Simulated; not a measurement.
# Pb2F2Cu2, PBEsol: a self-consistent calculation at fixed positions

Program: an electronic-structure code (development build), plane waves with its own PAW datasets. The cell is a known structure type with other elements put in, at an estimated volume. It was generated, and needn't be a real material.

## Input

Lengths are in Å, energies in eV and positions fractional. Keys for the starting density, mixing and convergence are left out.

```yaml
crystal:
  lattice:
    - [3.84642524, 0.0, 0.0]
    - [0.0, 3.84642524, 0.0]
    - [0.0, 0.0, 6.77293113]
  atoms:
    - { symbol: Pb, position: [0.0, 0.5, 0.2] }
    - { symbol: Pb, position: [0.5, 0.0, 0.8] }
    - { symbol: F, position: [0.0, 0.0, 0.0] }
    - { symbol: F, position: [0.5, 0.5, 0.0] }
    - { symbol: Cu, position: [0.0, 0.5, 0.65], spin: 1, spin_axis: [0.0, 0.0, 1.0] }
    - { symbol: Cu, position: [0.5, 0.0, 0.35], spin: -1, spin_axis: [0.0, 0.0, 1.0] }
kpoints:
  mp_grid: { grid: [5, 5, 3], shift: [0.5, 0.5, 0.5] }
magnetization:
  noncollinear: true
  spin_orbit: false
scf:
  occupations: { method: fermi_dirac, width: 0.0116 }
hamiltonian:
  pseudopotentials: { kind: paw }
  xc: pbesol
basis:
  ecutwfc: 420
```

## Result

- Free energy: -38285.2588 eV per cell, -6380.8765 eV per atom (its zero depends on the PAW datasets)
- Energy extrapolated to zero smearing: -38285.2588 eV per cell
- Valence electrons: 80
- k-points at the start of the run: 12
- Spin: spinor wavefunctions, with every site's spin moment under 0.01 μB

Electrons near each atom are the smooth valence density's integral over a sphere (radii in Å: Pb 1.40, F 0.96, Cu 1.40). The spheres may overlap, only waves up to 11 Å⁻¹ are summed, and the values aren't ionic charges.

| Atom | Electrons |
|---|---|
| Pb 1 | 11.98 |
| Pb 2 | 11.98 |
| F 3 | 6.73 |
| F 4 | 6.73 |
| Cu 5 | 18.24 |
| Cu 6 | 18.24 |

Long-wave Fourier components of the smooth valence density, as its integral over the cell times exp(-iG·r), in electrons:

| h k l | d, Å | Re | Im |
|---|---|---|---|
| 0 0 1 | 6.773 | -0.36 | 0.00 |
| 0 0 2 | 3.386 | -11.6 | 0.00 |
| 0 1 1 | 3.345 | 0.00 | -8.96 |
| 0 1 -1 | 3.345 | 0.00 | 8.96 |
| 1 0 1 | 3.345 | 0.00 | 8.96 |
| 1 0 -1 | 3.345 | 0.00 | -8.96 |
| 1 1 0 | 2.720 | -30.8 | 0.00 |
| 1 -1 0 | 2.720 | -30.8 | 0.00 |
| 0 1 2 | 2.542 | 0.00 | 32.7 |
| 0 1 -2 | 2.542 | 0.00 | -32.7 |
| 1 0 2 | 2.542 | 0.00 | -32.7 |
| 1 0 -2 | 2.542 | 0.00 | 32.7 |
| 1 1 1 | 2.524 | 21.7 | 0.00 |
| 1 1 -1 | 2.524 | 21.7 | 0.00 |

This state isn't known to be the ground state.
